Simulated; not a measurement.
# Ge2BBe4, a composed functional: a self-consistent calculation at fixed positions

Program: an electronic-structure code (development build), plane waves with its own PAW datasets. The cell is a known structure type with other elements put in, then strained and with its atoms displaced. It was generated, and needn't be a real material.

## Input

Lengths are in Å, energies in eV and positions fractional. Keys for the starting density, mixing and convergence are left out.

```yaml
crystal:
  lattice:
    - [4.029659, -0.009953, -0.050987]
    - [-2.023449, 3.438698, 0.00341]
    - [-2.087509, 1.114638, 5.729314]
  atoms:
    - { symbol: Ge, position: [0.401933, 0.614141, 0.202987] }
    - { symbol: Ge, position: [0.205635, 0.712261, 0.830945] }
    - { symbol: B, position: [0.13939, 0.984694, 0.3901] }
    - { symbol: Be, position: [0.76034, 0.125686, 0.470174] }
    - { symbol: Be, position: [0.701308, 0.331823, 0.112277] }
    - { symbol: Be, position: [0.993209, 0.05758, 0.987746] }
    - { symbol: Be, position: [0.530962, 0.434891, 0.613531] }
kpoints:
  mp_grid: { grid: [5, 5, 3], shift: [0.0, 0.0, 0.5] }
magnetization:
  spin_polarized: false
scf:
  occupations: { method: gaussian, width: 0.0225 }
  lower_state_search: "off"
hamiltonian:
  pseudopotentials: { kind: paw }
  xc: { exchange: r2scan, correlation: pbesol }
basis:
  ecutwfc: 500
```

## Result

- Free energy: -9140.6337 eV per cell, -1305.8048 eV per atom (its zero depends on the PAW datasets)
- Energy extrapolated to zero smearing: -9140.6335 eV per cell
- Valence electrons: 39
- k-points at the start of the run: 38
- Spin: not polarised

Electrons near each atom are the smooth valence density's integral over a sphere (radii in Å: Ge 1.40, B 1.15, Be 1.31). The spheres may overlap, only waves up to 11 Å⁻¹ are summed, and the values aren't ionic charges.

| Atom | Electrons |
|---|---|
| Ge 1 | 13.56 |
| Ge 2 | 13.36 |
| B 3 | 2.59 |
| Be 4 | 1.98 |
| Be 5 | 2.09 |
| Be 6 | 1.96 |
| Be 7 | 1.83 |

Long-wave Fourier components of the smooth valence density, as its integral over the cell times exp(-iG·r), in electrons:

| h k l | d, Å | Re | Im |
|---|---|---|---|
| 0 0 1 | 5.710 | 7.77 | -2.77 |
| 1 -1 -1 | 3.423 | -13.9 | 14.5 |
| 1 0 0 | 3.380 | -4.69 | -15.5 |
| 0 1 0 | 3.375 | -8.38 | 15.3 |
| 1 0 -1 | 3.245 | -3.43 | -15.3 |
| 1 -1 0 | 3.209 | -6.65 | 7.97 |
| 0 1 1 | 3.173 | -6.60 | 10.5 |
| 0 0 2 | 2.855 | -11.5 | 3.35 |
| 1 -1 -2 | 2.722 | -2.18 | 1.48 |
| 0 1 -1 | 2.695 | -1.65 | 2.13 |
| 1 0 1 | 2.659 | 1.45 | 3.37 |
| 1 0 -2 | 2.471 | -0.36 | 1.67 |
| 1 -1 1 | 2.424 | 3.89 | -6.64 |
| 0 1 2 | 2.410 | 2.61 | -6.03 |

This state isn't known to be the ground state.
